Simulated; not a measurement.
# YF2Al2, PBE: a self-consistent calculation at fixed positions

Program: an electronic-structure code (development build), plane waves with its own PAW datasets. The cell is a known structure type with other elements put in, then strained and with its atoms displaced. It was generated, and needn't be a real material.

## Input

Lengths are in Å, energies in eV and positions fractional. Keys for the starting density, mixing and convergence are left out.

```yaml
crystal:
  lattice:
    - [4.065219, -0.045836, 0.034959]
    - [-2.072305, 3.334992, 0.056544]
    - [0.055694, 0.13617, 6.492003]
  atoms:
    - { symbol: "Y", position: [0.953577, 0.009688, 0.993026] }
    - { symbol: F, position: [0.35072, 0.657518, 0.261184] }
    - { symbol: F, position: [0.650807, 0.31114, 0.759532] }
    - { symbol: Al, position: [0.373019, 0.688254, 0.629813] }
    - { symbol: Al, position: [0.679569, 0.338058, 0.350805] }
kpoints:
  mp_grid: { grid: [5, 5, 3], shift: [0.0, 0.0, 0.5] }
magnetization:
  spin_polarized: false
scf:
  occupations: { method: fermi_dirac, width: 0.0941 }
  lower_state_search: "off"
hamiltonian:
  pseudopotentials: { kind: paw }
  xc: pbe
basis:
  ecutwfc: 420
```

## Result

- Free energy: -6539.7823 eV per cell, -1307.9565 eV per atom (its zero depends on the PAW datasets)
- Energy extrapolated to zero smearing: -6539.7519 eV per cell
- Valence electrons: 31
- k-points at the start of the run: 38
- Spin: not polarised

Electrons near each atom are the smooth valence density's integral over a sphere (radii in Å: Y 1.40, F 0.96, Al 1.40). The spheres may overlap, only waves up to 11 Å⁻¹ are summed, and the values aren't ionic charges.

| Atom | Electrons |
|---|---|
| Y 1 | 8.75 |
| F 2 | 6.68 |
| F 3 | 6.67 |
| Al 4 | 1.87 |
| Al 5 | 1.89 |

Long-wave Fourier components of the smooth valence density, as its integral over the cell times exp(-iG·r), in electrons:

| h k l | d, Å | Re | Im |
|---|---|---|---|
| 0 0 1 | 6.487 | 6.24 | 0.26 |
| 1 -1 0 | 3.501 | -0.25 | 2.69 |
| 1 0 0 | 3.427 | -1.95 | 1.98 |
| 0 1 0 | 3.309 | -0.21 | -0.86 |
| 0 0 2 | 3.243 | -5.64 | 1.89 |
| 1 -1 -1 | 3.090 | -3.64 | 1.86 |
| 1 0 1 | 3.078 | -2.72 | 2.27 |
| 1 -1 1 | 3.071 | 14.0 | 0.46 |
| 0 1 1 | 3.001 | 14.2 | 0.21 |
| 1 0 -1 | 2.984 | 13.3 | 1.87 |
| 0 1 -1 | 2.897 | -3.74 | -2.15 |
| 1 0 2 | 2.401 | 9.33 | 0.71 |
| 1 -1 -2 | 2.388 | 8.13 | 1.10 |
| 1 -1 2 | 2.370 | 7.44 | 0.67 |

This state isn't known to be the ground state.
